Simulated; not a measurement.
# S2Dy2F2, revPBE: a self-consistent calculation at fixed positions

Program: an electronic-structure code (development build), plane waves with its own PAW datasets. The cell is a known structure type with other elements put in, at an estimated volume. It was generated, and needn't be a real material.

## Input

Lengths are in Å, energies in eV and positions fractional. Keys for the starting density, mixing and convergence are left out.

```yaml
crystal:
  lattice:
    - [3.922493, 0.0, 0.0]
    - [0.0, 3.922493, 0.0]
    - [0.0, 0.0, 6.862405]
  atoms:
    - { symbol: S, position: [0.25, 0.25, 0.6485] }
    - { symbol: S, position: [0.75, 0.75, 0.3515] }
    - { symbol: Dy, position: [0.25, 0.25, 0.231] }
    - { symbol: Dy, position: [0.75, 0.75, 0.769] }
    - { symbol: F, position: [0.75, 0.25, 0.0] }
    - { symbol: F, position: [0.25, 0.75, 0.0] }
kpoints:
  mp_grid: { grid: [5, 5, 3], shift: [0.5, 0.5, 0.0] }
magnetization:
  spin_polarized: false
scf:
  occupations: { method: gaussian, width: 0.1941 }
  lower_state_search: "off"
hamiltonian:
  pseudopotentials: { kind: paw }
  xc: revpbe
basis:
  ecutwfc: 420
```

## Result

- Free energy: -24658.6077 eV per cell, -4109.7679 eV per atom (its zero depends on the PAW datasets)
- Energy extrapolated to zero smearing: -24658.0536 eV per cell
- Valence electrons: 66
- k-points at the start of the run: 12
- Spin: not polarised

Electrons near each atom are the smooth valence density's integral over a sphere (radii in Å: S 1.32, Dy 1.40, F 0.96). The spheres may overlap, only waves up to 11 Å⁻¹ are summed, and the values aren't ionic charges.

| Atom | Electrons |
|---|---|
| S 1 | 5.32 |
| S 2 | 5.32 |
| Dy 3 | 17.71 |
| Dy 4 | 17.71 |
| F 5 | 6.71 |
| F 6 | 6.71 |

Long-wave Fourier components of the smooth valence density, as its integral over the cell times exp(-iG·r), in electrons:

| h k l | d, Å | Re | Im |
|---|---|---|---|
| 0 0 1 | 6.862 | 11.4 | 0.00 |
| 0 0 2 | 3.431 | -17.0 | 0.00 |
| 0 1 1 | 3.405 | -22.0 | 0.00 |
| 0 1 -1 | 3.405 | 22.0 | 0.00 |
| 1 0 1 | 3.405 | -22.0 | 0.00 |
| 1 0 -1 | 3.405 | 22.0 | 0.00 |
| 1 1 0 | 2.774 | -17.9 | 0.00 |
| 1 -1 0 | 2.774 | 17.9 | 0.00 |
| 0 1 2 | 2.583 | -9.00 | 0.00 |
| 0 1 -2 | 2.583 | 9.00 | 0.00 |
| 1 0 2 | 2.583 | -9.00 | 0.00 |
| 1 0 -2 | 2.583 | 9.00 | 0.00 |
| 1 1 1 | 2.571 | 9.67 | 0.00 |
| 1 1 -1 | 2.571 | 9.67 | 0.00 |

This state isn't known to be the ground state.
